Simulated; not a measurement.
# MnCo3F, PBE0: a self-consistent calculation at fixed positions

Program: an electronic-structure code (development build), plane waves with its own PAW datasets. The cell is a known structure type with other elements put in, at an estimated volume. It was generated, and needn't be a real material.

## Input

Lengths are in Å, energies in eV and positions fractional. Keys for the starting density, mixing and convergence are left out.

```yaml
crystal:
  lattice:
    - [3.65576601, 0.0, 0.0]
    - [0.0, 3.65576601, 0.0]
    - [0.0, 0.0, 3.65576601]
  atoms:
    - { symbol: Mn, position: [0.0, 0.0, 0.0], spin: 4.5 }
    - { symbol: Co, position: [0.0, 0.5, 0.5], spin: -3.0 }
    - { symbol: Co, position: [0.5, 0.0, 0.5], spin: 3.0 }
    - { symbol: Co, position: [0.5, 0.5, 0.0], spin: -3.0 }
    - { symbol: F, position: [0.5, 0.5, 0.5], spin: 0.0 }
kpoints:
  mp_grid: { grid: [5, 5, 5], shift: [0, 0, 0] }
magnetization:
  spin_polarized: true
scf:
  occupations: { method: fermi_dirac, width: 0.0448 }
hamiltonian:
  pseudopotentials: { kind: paw }
  xc: pbe0
basis:
  ecutwfc: 420
```

## Result

- Free energy: -20074.4911 eV per cell, -4014.8982 eV per atom (its zero depends on the PAW datasets)
- Energy extrapolated to zero smearing: -20074.4910 eV per cell
- Valence electrons: 73
- k-points at the start of the run: 18
- Spin: collinear
- Total spin moment of the cell: about 8.8 μB

Electrons near each atom are the smooth valence density's integral over a sphere (radii in Å: Mn 1.40, Co 1.39, F 0.96). The spheres may overlap, only waves up to 11 Å⁻¹ are summed, and the values aren't ionic charges. The spin moments are the program's own, from other spheres that don't overlap.

| Atom | Electrons | Spin moment, μB |
|---|---|---|
| Mn 1 | 14.72 | 3.87 |
| Co 2 | 17.65 | 1.62 |
| Co 3 | 17.65 | 1.64 |
| Co 4 | 17.65 | 1.62 |
| F 5 | 7.12 | 0.07 |

Long-wave Fourier components of the smooth valence density, as its integral over the cell times exp(-iG·r), in electrons:

| h k l | d, Å | Re | Im |
|---|---|---|---|
| 0 0 1 | 3.656 | -7.89 | 0.00 |
| 0 1 0 | 3.656 | -7.88 | 0.00 |
| 1 0 0 | 3.656 | -7.89 | 0.00 |
| 0 1 1 | 2.585 | 2.53 | 0.00 |
| 0 1 -1 | 2.585 | 2.53 | 0.00 |
| 1 0 1 | 2.585 | 2.52 | 0.00 |
| 1 0 -1 | 2.585 | 2.52 | 0.00 |
| 1 1 0 | 2.585 | 2.53 | 0.00 |
| 1 -1 0 | 2.585 | 2.53 | 0.00 |
| 1 1 1 | 2.111 | 34.0 | 0.00 |
| 1 1 -1 | 2.111 | 34.0 | 0.00 |
| 1 -1 1 | 2.111 | 34.0 | 0.00 |
| 1 -1 -1 | 2.111 | 34.0 | 0.00 |
| 0 0 2 | 1.828 | 37.1 | 0.00 |

This state isn't known to be the ground state. A hybrid can settle in a wrong state on a partly filled d or f shell, so these values are doubtful.
